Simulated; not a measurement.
# Ge2Mn2Tb2, r2SCAN: a self-consistent calculation at fixed positions

Program: an electronic-structure code (development build), plane waves with its own PAW datasets. The cell is a known structure type with other elements put in, then strained and with its atoms displaced. It was generated, and needn't be a real material.

## Input

Lengths are in Å, energies in eV and positions fractional. Keys for the starting density, mixing and convergence are left out.

```yaml
crystal:
  lattice:
    - [4.430763, -0.00042, 0.011016]
    - [-0.00042, 4.231877, 0.046815]
    - [0.018424, 0.078292, 7.421551]
  atoms:
    - { symbol: Ge, position: [0.244083, 0.238499, 0.714215] }
    - { symbol: Ge, position: [0.776079, 0.764741, 0.275185] }
    - { symbol: Mn, position: [0.796553, 0.246172, 0.480764] }
    - { symbol: Mn, position: [0.242021, 0.741597, 0.501026] }
    - { symbol: Tb, position: [0.267606, 0.251254, 0.163154] }
    - { symbol: Tb, position: [0.76876, 0.692553, 0.840079] }
kpoints:
  mp_grid: { grid: [4, 4, 3], shift: [0.5, 0.0, 0.0] }
magnetization:
  spin_polarized: false
scf:
  occupations: { method: fermi_dirac, width: 0.1214 }
  lower_state_search: standard
hamiltonian:
  pseudopotentials: { kind: paw }
  xc: r2scan
basis:
  ecutwfc: 500
```

## Result

- Free energy: -36315.6610 eV per cell, -6052.6102 eV per atom (its zero depends on the PAW datasets)
- Energy extrapolated to zero smearing: -36315.2527 eV per cell
- Valence electrons: 96
- k-points at the start of the run: 24
- Spin: not polarised

Electrons near each atom are the smooth valence density's integral over a sphere (radii in Å: Ge 1.40, Mn 1.40, Tb 1.40). The spheres may overlap, only waves up to 11 Å⁻¹ are summed, and the values aren't ionic charges.

| Atom | Electrons |
|---|---|
| Ge 1 | 12.95 |
| Ge 2 | 12.99 |
| Mn 3 | 14.23 |
| Mn 4 | 14.19 |
| Tb 5 | 16.74 |
| Tb 6 | 16.72 |

Long-wave Fourier components of the smooth valence density, as the integral over the cell of the density times exp(-iG·r), in electrons:

| h k l | d, Å | Re | Im |
|---|---|---|---|
| 0 0 1 | 7.420 | -14.9 | -1.96 |
| 1 0 0 | 4.431 | 6.74 | -0.69 |
| 0 1 0 | 4.231 | -3.63 | -0.96 |
| 1 0 1 | 3.812 | -4.28 | 2.38 |
| 1 0 -1 | 3.796 | -4.25 | 0.69 |
| 0 1 1 | 3.710 | -4.79 | -3.76 |
| 0 0 2 | 3.710 | -9.09 | 1.54 |
| 0 1 -1 | 3.642 | -0.35 | 4.55 |
| 1 -1 0 | 3.060 | 21.2 | -4.33 |
| 1 1 0 | 3.060 | -21.8 | -1.73 |
| 1 0 2 | 2.852 | -27.5 | 2.65 |
| 1 1 1 | 2.848 | -21.3 | -0.18 |
| 1 -1 -1 | 2.841 | 23.6 | -6.13 |
| 1 0 -2 | 2.838 | 30.6 | -3.92 |

This state isn't known to be the ground state. Spin polarisation was switched off, and a magnetic state may lie much lower.
